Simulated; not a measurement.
# Bi3Li, PBEsol: a self-consistent calculation at fixed positions

Program: an electronic-structure code (development build), plane waves with its own PAW datasets. The system is an isolated atom, molecule or cluster in a periodic box.

## Input

Lengths are in Å, energies in eV and positions fractional. Keys for the starting density, mixing and convergence are left out.

```yaml
crystal:
  lattice:
    - [9.933739, 0.0, 0.0]
    - [0.0, 11.898613, 0.0]
    - [0.0, 0.0, 11.701883]
  atoms:
    - { symbol: Bi, position: [0.6145193, 0.606968045, 0.343080921], spin: 0.5 }
    - { symbol: Li, position: [0.413555114, 0.538612037, 0.476180268], spin: 0.5 }
    - { symbol: Bi, position: [0.3854807, 0.672785872, 0.656919079], spin: 0.5 }
    - { symbol: Bi, position: [0.439978432, 0.327214128, 0.537223127], spin: 0.5 }
kpoints:
  mp_grid: { grid: [1, 1, 1], shift: [0.0, 0.0, 0.0] }
magnetization:
  spin_polarized: true
scf:
  occupations: { method: fermi_dirac }
hamiltonian:
  pseudopotentials: { kind: paw }
  xc: pbesol
basis:
  ecutwfc: 420
```

## Result

- Free energy: -36921.6388 eV per cell, -9230.4097 eV per atom (its zero depends on the PAW datasets)
- Energy extrapolated to zero smearing: -36921.5645 eV per cell
- Valence electrons: 48
- k-points at the start of the run: 1
- Spin: collinear
- Total spin moment of the cell: about 1.9 μB

Electrons near each atom are the smooth valence density's integral over a sphere (radii in Å: Bi 1.40, Li 1.40). The spheres may overlap, only waves up to 11 Å⁻¹ are summed, and the values aren't ionic charges. The spin moments are the program's own, from other spheres that don't overlap.

| Atom | Electrons | Spin moment, μB |
|---|---|---|
| Bi 1 | 12.70 | 0.52 |
| Li 2 | 2.77 | 0.02 |
| Bi 3 | 12.70 | 0.52 |
| Bi 4 | 12.70 | -0.52 |

Long-wave Fourier components of the smooth valence density, as its integral over the cell times exp(-iG·r), in electrons:

| h k l | d, Å | Re | Im |
|---|---|---|---|
| 0 1 0 | 11.899 | -27.3 | 9.59 |
| 0 0 1 | 11.702 | -32.4 | 2.91 |
| 1 0 0 | 9.934 | -36.4 | -6.52 |
| 0 1 1 | 8.343 | 18.0 | 2.17 |
| 0 1 -1 | 8.343 | 18.2 | -2.75 |
| 1 1 0 | 7.626 | 18.9 | -3.94 |
| 1 -1 0 | 7.626 | 22.3 | 5.53 |
| 1 0 1 | 7.573 | 41.0 | 3.54 |
| 1 0 -1 | 7.573 | 9.81 | 8.59 |
| 1 1 1 | 6.389 | -21.1 | 4.45 |
| 1 1 -1 | 6.389 | -2.10 | -11.5 |
| 1 -1 1 | 6.389 | -25.3 | -11.3 |
| 1 -1 -1 | 6.389 | -7.92 | 10.8 |
| 0 2 0 | 5.949 | -8.96 | -13.3 |

This state isn't known to be the ground state.
